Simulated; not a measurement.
# Nb6Mg3Cl2O2H4, PBE: a self-consistent calculation at fixed positions

Program: an electronic-structure code (development build), plane waves with its own PAW datasets. The cell is a stack of two films. It was generated, and needn't be a real material.

## Input

Lengths are in Å, energies in eV and positions fractional. Keys for the starting density, mixing and convergence are left out.

```yaml
crystal:
  lattice:
    - [5.189847, -0.054792, -0.154918]
    - [0.218297, -4.237688, -0.133482]
    - [-0.321354, 0.329212, 10.813824]
  atoms:
    - { symbol: Nb, position: [0.312377, 0.394084, 0.059336] }
    - { symbol: Nb, position: [0.814094, 0.148208, 0.182421] }
    - { symbol: Nb, position: [0.317829, 0.398164, 0.302964] }
    - { symbol: Nb, position: [0.811839, 0.650221, 0.183495] }
    - { symbol: Nb, position: [0.563271, 0.894273, 0.425131] }
    - { symbol: Nb, position: [0.064449, 0.892333, 0.425847] }
    - { symbol: Mg, position: [0.818012, 0.397414, 0.4272] }
    - { symbol: Mg, position: [0.319445, 0.897929, 0.182569] }
    - { symbol: Mg, position: [0.596435, 0.922541, 0.918254] }
    - { symbol: Cl, position: [0.945796, 0.23673, 0.569882] }
    - { symbol: Cl, position: [0.397288, 0.440042, 0.809881] }
    - { symbol: O, position: [0.865896, 0.882857, 0.808946] }
    - { symbol: O, position: [0.474071, 0.790705, 0.567378] }
    - { symbol: H, position: [0.0343, 0.865483, 0.825966] }
    - { symbol: H, position: [0.853131, 0.87884, 0.730148] }
    - { symbol: H, position: [0.310886, 0.80588, 0.550552] }
    - { symbol: H, position: [0.490143, 0.808565, 0.64618] }
kpoints:
  mp_grid: { grid: [4, 4, 2], shift: [0.0, 0.5, 0.0] }
magnetization:
  spin_polarized: false
scf:
  occupations: { method: fermi_dirac }
  lower_state_search: "off"
hamiltonian:
  pseudopotentials: { kind: paw }
  xc: pbe
basis:
  ecutwfc: 420
```

## Result

- Free energy: -36424.9409 eV per cell, -2142.6436 eV per atom (its zero depends on the PAW datasets)
- Energy extrapolated to zero smearing: -36424.7943 eV per cell
- Valence electrons: 138
- k-points at the start of the run: 16
- Spin: not polarised

Electrons near each atom are the smooth valence density's integral over a sphere (radii in Å: Nb 1.40, Mg 1.40, Cl 1.28, O 0.95, H 0.66). The spheres may overlap, only waves up to 11 Å⁻¹ are summed, and the values aren't ionic charges.

| Atom | Electrons |
|---|---|
| Nb 1 | 11.47 |
| Nb 2 | 12.48 |
| Nb 3 | 11.79 |
| Nb 4 | 12.49 |
| Nb 5 | 12.61 |
| Nb 6 | 12.23 |
| Mg 7 | 10.86 |
| Mg 8 | 9.97 |
| Mg 9 | 9.31 |
| Cl 10 | 6.77 |
| Cl 11 | 6.25 |
| O 12 | 6.25 |
| O 13 | 6.48 |
| H 14 | 1.29 |
| H 15 | 1.42 |
| H 16 | 1.47 |
| H 17 | 1.40 |

Long-wave Fourier components of the smooth valence density, as its integral over the cell times exp(-iG·r), in electrons:

| h k l | d, Å | Re | Im |
|---|---|---|---|
| 0 0 1 | 10.785 | -8.65 | -38.5 |
| 0 0 2 | 5.393 | 0.16 | 6.91 |
| 1 0 0 | 5.174 | -8.07 | 6.44 |
| 1 0 -1 | 4.770 | -6.30 | -0.39 |
| 1 0 1 | 4.566 | -11.2 | -7.21 |
| 0 1 0 | 4.229 | 9.33 | 7.98 |
| 0 1 -1 | 4.020 | 0.60 | -8.48 |
| 0 1 1 | 3.860 | -8.00 | 0.50 |
| 1 0 -2 | 3.843 | -0.27 | 4.03 |
| 1 0 2 | 3.633 | -8.32 | -3.52 |
| 0 0 3 | 3.595 | -27.5 | -7.23 |
| 0 1 -2 | 3.429 | 8.98 | -4.26 |
| 1 1 0 | 3.374 | -3.83 | 1.00 |
| 1 1 -1 | 3.300 | -3.85 | 20.3 |

This state isn't known to be the ground state.
